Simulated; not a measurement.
# N8Gd4Si4, r2SCAN: a self-consistent calculation at fixed positions

Program: an electronic-structure code (development build), plane waves with its own PAW datasets. The cell is a known structure type with other elements put in, at an estimated volume. It was generated, and needn't be a real material.

## Input

Lengths are in Å, energies in eV and positions fractional. Keys for the starting density, mixing and convergence are left out.

```yaml
crystal:
  lattice:
    - [5.808084, 0.0, 0.0]
    - [0.0, 6.706662, 0.0]
    - [0.0, 0.0, 5.454487]
  atoms:
    - { symbol: "N", position: [0.083, 0.125, 0.376] }
    - { symbol: "N", position: [0.917, 0.875, 0.876] }
    - { symbol: "N", position: [0.417, 0.625, 0.876] }
    - { symbol: "N", position: [0.583, 0.375, 0.376] }
    - { symbol: Gd, position: [0.083, 0.625, 0.0] }
    - { symbol: Gd, position: [0.917, 0.375, 0.5] }
    - { symbol: Gd, position: [0.417, 0.125, 0.5] }
    - { symbol: Gd, position: [0.583, 0.875, 0.0] }
    - { symbol: "N", position: [0.083, 0.625, 0.376] }
    - { symbol: "N", position: [0.917, 0.375, 0.876] }
    - { symbol: "N", position: [0.417, 0.125, 0.876] }
    - { symbol: "N", position: [0.583, 0.875, 0.376] }
    - { symbol: Si, position: [0.083, 0.125, 0.0] }
    - { symbol: Si, position: [0.917, 0.875, 0.5] }
    - { symbol: Si, position: [0.417, 0.625, 0.5] }
    - { symbol: Si, position: [0.583, 0.375, 0.0] }
kpoints:
  mp_grid: { grid: [3, 3, 4], shift: [0.0, 0.0, 0.5] }
magnetization:
  spin_polarized: false
scf:
  occupations: { method: fermi_dirac }
  lower_state_search: standard
hamiltonian:
  pseudopotentials: { kind: paw }
  xc: r2scan
basis:
  ecutwfc: 500
```

## Result

- Free energy: -42991.3330 eV per cell, -2686.9583 eV per atom (its zero depends on the PAW datasets)
- Energy extrapolated to zero smearing: -42991.2262 eV per cell
- Valence electrons: 128
- k-points at the start of the run: 18 (the crystal's symmetry wasn't imposed)
- Spin: not polarised

Electrons near each atom are the smooth valence density's integral over a sphere (radii in Å: N 1.02, Gd 1.40, Si 1.40). The spheres may overlap, only waves up to 11 Å⁻¹ are summed, and the values aren't ionic charges.

| Atom | Electrons |
|---|---|
| N 1 | 5.06 |
| N 2 | 5.06 |
| N 3 | 5.06 |
| N 4 | 5.06 |
| Gd 5 | 16.81 |
| Gd 6 | 16.81 |
| Gd 7 | 16.81 |
| Gd 8 | 16.81 |
| N 9 | 5.06 |
| N 10 | 5.06 |
| N 11 | 5.06 |
| N 12 | 5.06 |
| Si 13 | 3.47 |
| Si 14 | 3.47 |
| Si 15 | 3.47 |
| Si 16 | 3.47 |

Long-wave Fourier components of the smooth valence density, as its integral over the cell times exp(-iG·r), in electrons:

| h k l | d, Å | Re | Im |
|---|---|---|---|
| 1 1 0 | 4.391 | -28.6 | 0.00 |
| 1 -1 0 | 4.391 | -28.6 | 0.00 |
| 0 1 1 | 4.232 | 0.00 | 32.5 |
| 0 1 -1 | 4.232 | 0.00 | 32.5 |
| 1 1 1 | 3.420 | -0.07 | 14.8 |
| 1 1 -1 | 3.420 | 0.07 | 14.8 |
| 1 -1 1 | 3.420 | -0.06 | 14.7 |
| 1 -1 -1 | 3.420 | 0.06 | 14.7 |
| 0 2 0 | 3.353 | 0.03 | 0.00 |
| 1 2 0 | 2.904 | -35.8 | 0.00 |
| 1 -2 0 | 2.904 | 35.8 | 0.00 |
| 2 0 0 | 2.904 | 36.2 | 0.00 |
| 0 2 1 | 2.857 | 0.04 | 0.00 |
| 0 2 -1 | 2.857 | -0.04 | 0.00 |

This state isn't known to be the ground state.
